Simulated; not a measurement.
# In4Ca4Pd4, PBE: a self-consistent calculation at fixed positions

Program: an electronic-structure code (development build), plane waves with its own PAW datasets. The cell is a known structure type with other elements put in, then strained and with its atoms displaced. It was generated, and needn't be a real material.

## Input

Lengths are in Å, energies in eV and positions fractional. Keys for the starting density, mixing and convergence are left out.

```yaml
crystal:
  lattice:
    - [7.517884, -0.139878, -0.046555]
    - [-0.087049, 4.603581, -0.035155]
    - [-0.052937, -0.064234, 8.329977]
  atoms:
    - { symbol: In, position: [0.156097, 0.262013, 0.06763] }
    - { symbol: In, position: [0.336346, 0.745454, 0.563167] }
    - { symbol: In, position: [0.657663, 0.251498, 0.435242] }
    - { symbol: In, position: [0.846277, 0.762888, 0.93662] }
    - { symbol: Ca, position: [0.024287, 0.257629, 0.673757] }
    - { symbol: Ca, position: [0.472564, 0.77963, 0.187932] }
    - { symbol: Ca, position: [0.511494, 0.263491, 0.809298] }
    - { symbol: Ca, position: [0.975405, 0.762436, 0.310136] }
    - { symbol: Pd, position: [0.2744, 0.234811, 0.376322] }
    - { symbol: Pd, position: [0.241139, 0.73543, 0.886677] }
    - { symbol: Pd, position: [0.76434, 0.24121, 0.121926] }
    - { symbol: Pd, position: [0.719192, 0.755453, 0.615164] }
kpoints:
  mp_grid: { grid: [3, 4, 2], shift: [0.0, 0.5, 0.5] }
magnetization:
  spin_polarized: false
scf:
  occupations: { method: fermi_dirac }
  lower_state_search: "off"
hamiltonian:
  pseudopotentials: { kind: paw }
  xc: pbe
basis:
  ecutwfc: 420
```

## Result

- Free energy: -57558.4000 eV per cell, -4796.5333 eV per atom (its zero depends on the PAW datasets)
- Energy extrapolated to zero smearing: -57558.2905 eV per cell
- Valence electrons: 164
- k-points at the start of the run: 12
- Spin: not polarised

Electrons near each atom are the smooth valence density's integral over a sphere (radii in Å: In 1.40, Ca 1.40, Pd 1.40). The spheres may overlap, only waves up to 11 Å⁻¹ are summed, and the values aren't ionic charges.

| Atom | Electrons |
|---|---|
| In 1 | 11.51 |
| In 2 | 11.51 |
| In 3 | 11.52 |
| In 4 | 11.47 |
| Ca 5 | 8.39 |
| Ca 6 | 8.43 |
| Ca 7 | 8.40 |
| Ca 8 | 8.41 |
| Pd 9 | 17.28 |
| Pd 10 | 17.25 |
| Pd 11 | 17.25 |
| Pd 12 | 17.25 |

Long-wave Fourier components of the smooth valence density, as its integral over the cell times exp(-iG·r), in electrons:

| h k l | d, Å | Re | Im |
|---|---|---|---|
| 0 0 1 | 8.329 | -0.61 | -2.07 |
| 1 0 0 | 7.513 | -2.70 | -1.36 |
| 1 0 -1 | 5.615 | 14.6 | 0.07 |
| 1 0 1 | 5.543 | 15.4 | -2.18 |
| 0 1 0 | 4.601 | 2.04 | -0.08 |
| 0 0 2 | 4.164 | 11.4 | -1.37 |
| 0 1 -1 | 4.054 | 26.6 | 4.76 |
| 0 1 1 | 4.001 | -28.7 | -3.33 |
| 1 -1 0 | 3.991 | -0.85 | 2.92 |
| 1 1 0 | 3.859 | -0.22 | 1.93 |
| 2 0 0 | 3.757 | -41.6 | 1.02 |
| 1 0 -2 | 3.663 | -27.8 | 1.31 |
| 1 0 2 | 3.622 | 29.6 | -0.81 |
| 1 -1 1 | 3.609 | -16.3 | 3.66 |

This state isn't known to be the ground state.
